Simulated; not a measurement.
# Mn2DySi2, r2SCAN: a self-consistent calculation at fixed positions

Program: an electronic-structure code (development build), plane waves with its own PAW datasets. The cell is strained, with displaced atoms. It was generated, and needn't be a real material.

## Input

Lengths are in Å, energies in eV and positions fractional. Keys for the starting density, mixing and convergence are left out.

```yaml
crystal:
  lattice:
    - [-0.181368, 4.11881, 0.089598]
    - [3.935254, -0.181368, 0.027362]
    - [1.840469, 1.849287, -5.119693]
  atoms:
    - { symbol: Mn, position: [0.798234, 0.244807, 0.50222] }
    - { symbol: Mn, position: [0.247638, 0.764403, 0.488095] }
    - { symbol: Dy, position: [0.003576, 0.991428, 0.984402] }
    - { symbol: Si, position: [0.37547, 0.3053, 0.260142] }
    - { symbol: Si, position: [0.644567, 0.63035, 0.762324] }
kpoints:
  mp_grid: { grid: [5, 5, 4], shift: [0.0, 0.0, 0.0] }
magnetization:
  spin_polarized: false
scf:
  occupations: { method: fermi_dirac }
  lower_state_search: standard
hamiltonian:
  pseudopotentials: { kind: paw }
  xc: r2scan
basis:
  ecutwfc: 500
```

## Result

- Free energy: -19699.9606 eV per cell, -3939.9921 eV per atom (its zero depends on the PAW datasets)
- Energy extrapolated to zero smearing: -19699.7334 eV per cell
- Valence electrons: 58
- k-points at the start of the run: 51
- Spin: not polarised

Electrons near each atom are the smooth valence density's integral over a sphere (radii in Å: Mn 1.40, Dy 1.40, Si 1.40). The spheres may overlap, only waves up to 11 Å⁻¹ are summed, and the values aren't ionic charges.

| Atom | Electrons |
|---|---|
| Mn 1 | 14.75 |
| Mn 2 | 14.86 |
| Dy 3 | 17.83 |
| Si 4 | 3.90 |
| Si 5 | 3.64 |

Long-wave Fourier components of the smooth valence density, as the integral over the cell of the density times exp(-iG·r), in electrons:

| h k l | d, Å | Re | Im |
|---|---|---|---|
| 0 0 1 | 5.174 | -9.71 | 0.82 |
| 1 0 0 | 3.875 | 16.0 | -0.71 |
| 1 0 1 | 3.756 | 6.98 | 2.03 |
| 0 1 0 | 3.689 | 14.1 | 0.37 |
| 0 1 1 | 3.648 | 10.8 | 1.77 |
| 1 -1 0 | 2.973 | -5.58 | 0.78 |
| 1 1 1 | 2.715 | -6.08 | 4.40 |
| 1 0 -1 | 2.702 | 10.6 | -0.98 |
| 0 1 -1 | 2.612 | 10.4 | -0.01 |
| 1 -1 -1 | 2.601 | 29.7 | -4.68 |
| 0 0 2 | 2.587 | 28.3 | 3.54 |
| 1 0 2 | 2.583 | 16.5 | 1.36 |
| 0 1 2 | 2.569 | 10.9 | 2.81 |
| 1 -1 1 | 2.555 | 28.7 | -1.17 |

This state isn't known to be the ground state. Spin polarisation was switched off, and a magnetic state may lie much lower.
